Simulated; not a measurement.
# In2Sb4Se8Cd2, r2SCAN: a self-consistent calculation at fixed positions

Program: an electronic-structure code (development build), plane waves with its own PAW datasets. The cell is a known structure type with other elements put in, at an estimated volume. It was generated, and needn't be a real material.

## Input

Lengths are in Å, energies in eV and positions fractional. Keys for the starting density, mixing and convergence are left out.

```yaml
crystal:
  lattice:
    - [0.0, 3.932407, 0.0]
    - [10.259139, -1.966204, 0.0]
    - [-4.487134, 1.966204, -10.357485]
  atoms:
    - { symbol: In, position: [0.33668, 0.10714, 0.43378] }
    - { symbol: In, position: [0.66332, 0.89286, 0.56622] }
    - { symbol: Sb, position: [0.04659, 0.31008, 0.2169] }
    - { symbol: Sb, position: [0.95341, 0.68992, 0.7831] }
    - { symbol: Sb, position: [0.70494, 0.31292, 0.90304] }
    - { symbol: Sb, position: [0.29506, 0.68708, 0.09696] }
    - { symbol: Se, position: [0.2123, 0.0764, 0.6518] }
    - { symbol: Se, position: [0.7877, 0.9236, 0.3482] }
    - { symbol: Se, position: [0.3195, 0.5075, 0.8685] }
    - { symbol: Se, position: [0.6805, 0.4925, 0.1315] }
    - { symbol: Se, position: [0.1013, 0.1779, 0.9753] }
    - { symbol: Se, position: [0.8987, 0.8221, 0.0247] }
    - { symbol: Se, position: [0.4634, 0.139, 0.2122] }
    - { symbol: Se, position: [0.5366, 0.861, 0.7878] }
    - { symbol: Cd, position: [0.89602, 0.32676, 0.53472] }
    - { symbol: Cd, position: [0.10398, 0.67324, 0.46528] }
kpoints:
  mp_grid: { grid: [5, 2, 2], shift: [0.5, 0.0, 0.0] }
magnetization:
  spin_polarized: false
scf:
  occupations: { method: fermi_dirac, width: 0.0132 }
  lower_state_search: "off"
hamiltonian:
  pseudopotentials: { kind: paw }
  xc: r2scan
basis:
  ecutwfc: 500
```

## Result

- Free energy: -97583.3497 eV per cell, -6098.9594 eV per atom (its zero depends on the PAW datasets)
- Energy extrapolated to zero smearing: -97583.3464 eV per cell
- Valence electrons: 254
- k-points at the start of the run: 12
- Spin: not polarised

Electrons near each atom are the smooth valence density's integral over a sphere (radii in Å: In 1.40, Sb 1.40, Se 1.40, Cd 1.40). The spheres may overlap, only waves up to 11 Å⁻¹ are summed, and the values aren't ionic charges.

| Atom | Electrons |
|---|---|
| In 1 | 11.60 |
| In 2 | 11.60 |
| Sb 3 | 13.07 |
| Sb 4 | 13.07 |
| Sb 5 | 13.01 |
| Sb 6 | 13.01 |
| Se 7 | 15.14 |
| Se 8 | 15.14 |
| Se 9 | 15.11 |
| Se 10 | 15.11 |
| Se 11 | 15.11 |
| Se 12 | 15.11 |
| Se 13 | 15.10 |
| Se 14 | 15.10 |
| Cd 15 | 18.67 |
| Cd 16 | 18.67 |

Long-wave Fourier components of the smooth valence density, as its integral over the cell times exp(-iG·r), in electrons:

| h k l | d, Å | Re | Im |
|---|---|---|---|
| 0 0 1 | 10.357 | 9.79 | 0.00 |
| 0 1 0 | 9.414 | 9.86 | 0.00 |
| 0 1 -1 | 8.961 | -12.0 | 0.00 |
| 0 1 1 | 5.897 | -42.7 | 0.00 |
| 0 1 -2 | 5.567 | -1.83 | 0.00 |
| 0 0 2 | 5.179 | 21.9 | 0.00 |
| 0 2 -1 | 5.120 | -0.47 | 0.00 |
| 0 2 0 | 4.707 | -26.8 | 0.00 |
| 0 2 -2 | 4.481 | -16.1 | 0.00 |
| 0 1 2 | 3.926 | -15.1 | 0.00 |
| 1 0 0 | 3.841 | 20.3 | 0.00 |
| 1 -1 1 | 3.841 | 20.3 | 0.00 |
| 0 1 -3 | 3.760 | -13.3 | 0.00 |
| 0 2 1 | 3.759 | -18.2 | 0.00 |

This state isn't known to be the ground state.
